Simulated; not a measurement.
# Ga, revPBE: a self-consistent calculation at fixed positions

Program: an electronic-structure code (development build), plane waves with its own PAW datasets. The system is an isolated atom, molecule or cluster in a periodic box.

## Input

Lengths are in Å, energies in eV and positions fractional. Keys for the starting density, mixing and convergence are left out.

```yaml
crystal:
  lattice:
    - [9.444154, 0.0, 0.0]
    - [0.0, 10.529925, 0.0]
    - [0.0, 0.0, 8.960032]
  atoms:
    - { symbol: Ga, position: [0.06278, 0.04737, 0.554288] }
kpoints:
  mp_grid: { grid: [1, 1, 1], shift: [0.0, 0.0, 0.0] }
magnetization:
  spin_polarized: false
scf:
  occupations: { method: fermi_dirac }
  lower_state_search: "off"
hamiltonian:
  pseudopotentials: { kind: paw }
  xc: revpbe
basis:
  ecutwfc: 420
```

## Result

- Free energy: -3784.6407 eV per cell, -3784.6407 eV per atom (its zero depends on the PAW datasets)
- Energy extrapolated to zero smearing: -3784.5058 eV per cell
- Valence electrons: 13
- k-points at the start of the run: 1
- Spin: not polarised

Electrons near each atom are the smooth valence density's integral over a sphere (radii in Å: Ga 1.40). The spheres may overlap, only waves up to 11 Å⁻¹ are summed, and the values aren't ionic charges.

| Atom | Electrons |
|---|---|
| Ga 1 | 11.49 |

Long-wave Fourier components of the smooth valence density, as its integral over the cell times exp(-iG·r), in electrons:

| h k l | d, Å | Re | Im |
|---|---|---|---|
| 0 1 0 | 10.530 | 11.9 | -3.65 |
| 1 0 0 | 9.444 | 11.4 | -4.74 |
| 0 0 1 | 8.960 | -11.6 | 4.11 |
| 1 1 0 | 7.031 | 9.14 | -7.57 |
| 1 -1 0 | 7.031 | 11.8 | -1.15 |
| 0 1 1 | 6.824 | -9.48 | 7.04 |
| 0 1 -1 | 6.824 | -11.8 | -0.51 |
| 1 0 1 | 6.500 | -8.69 | 7.86 |
| 1 0 -1 | 6.500 | -11.7 | 0.62 |
| 1 1 1 | 5.531 | -5.80 | 9.72 |
| 1 1 -1 | 5.531 | -10.6 | 3.89 |
| 1 -1 1 | 5.531 | -10.3 | 4.80 |
| 1 -1 -1 | 5.531 | -11.0 | -2.74 |
| 0 2 0 | 5.265 | 9.23 | -6.26 |

This state isn't known to be the ground state.
